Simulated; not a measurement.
# Se2Ta, a composed functional: a self-consistent calculation at fixed positions

Program: an electronic-structure code (development build), plane waves with its own PAW datasets. The cell is a crystal's, with a point defect. It was generated, and needn't be a real material.

## Input

Lengths are in Å, energies in eV and positions fractional. Keys for the starting density, mixing and convergence are left out.

```yaml
crystal:
  lattice:
    - [-3.414238, -0.014642, 0.018494]
    - [1.641325, -0.00524, 12.02309]
    - [1.719895, 2.977775, -0.012328]
  atoms:
    - { symbol: Se, position: [0.041586, 0.996572, 0.086754] }
    - { symbol: Se, position: [0.224664, 0.880121, 0.622302] }
    - { symbol: Ta, position: [0.418957, 0.104035, 0.724364] }
kpoints:
  mp_grid: { grid: [6, 2, 6], shift: [0.0, 0.5, 0.0] }
magnetization:
  spin_polarized: false
scf:
  occupations: { method: fermi_dirac }
  lower_state_search: "off"
hamiltonian:
  pseudopotentials: { kind: paw }
  xc: { exchange: b88, correlation: none }
basis:
  ecutwfc: 420
```

## Result

- Free energy: -20711.7082 eV per cell, -6903.9027 eV per atom (its zero depends on the PAW datasets)
- Energy extrapolated to zero smearing: -20711.6722 eV per cell
- Valence electrons: 45
- k-points at the start of the run: 36
- Spin: not polarised

Electrons near each atom are the smooth valence density's integral over a sphere (radii in Å: Se 1.40, Ta 1.40). The spheres may overlap, only waves up to 11 Å⁻¹ are summed, and the values aren't ionic charges.

| Atom | Electrons |
|---|---|
| Se 1 | 16.13 |
| Se 2 | 15.38 |
| Ta 3 | 11.47 |

Long-wave Fourier components of the smooth valence density, as its integral over the cell times exp(-iG·r), in electrons:

| h k l | d, Å | Re | Im |
|---|---|---|---|
| 0 1 0 | 12.032 | 36.6 | 3.42 |
| 0 2 0 | 6.016 | 18.0 | 4.54 |
| 0 3 0 | 4.011 | 1.30 | 2.46 |
| 0 4 0 | 3.008 | -5.75 | -1.24 |
| 0 0 1 | 2.970 | 0.38 | 8.19 |
| 1 0 -1 | 2.952 | -0.41 | 15.3 |
| 1 -1 -1 | 2.945 | 3.26 | 16.8 |
| 1 0 0 | 2.930 | 6.59 | -16.4 |
| 1 -1 0 | 2.924 | 1.82 | -17.5 |
| 0 1 -1 | 2.885 | 3.97 | -9.27 |
| 0 1 1 | 2.882 | 1.37 | 0.31 |
| 1 1 -1 | 2.796 | 1.28 | 7.69 |
| 1 -2 -1 | 2.777 | 9.72 | 10.8 |
| 1 1 0 | 2.776 | 12.3 | -8.07 |

This state isn't known to be the ground state.
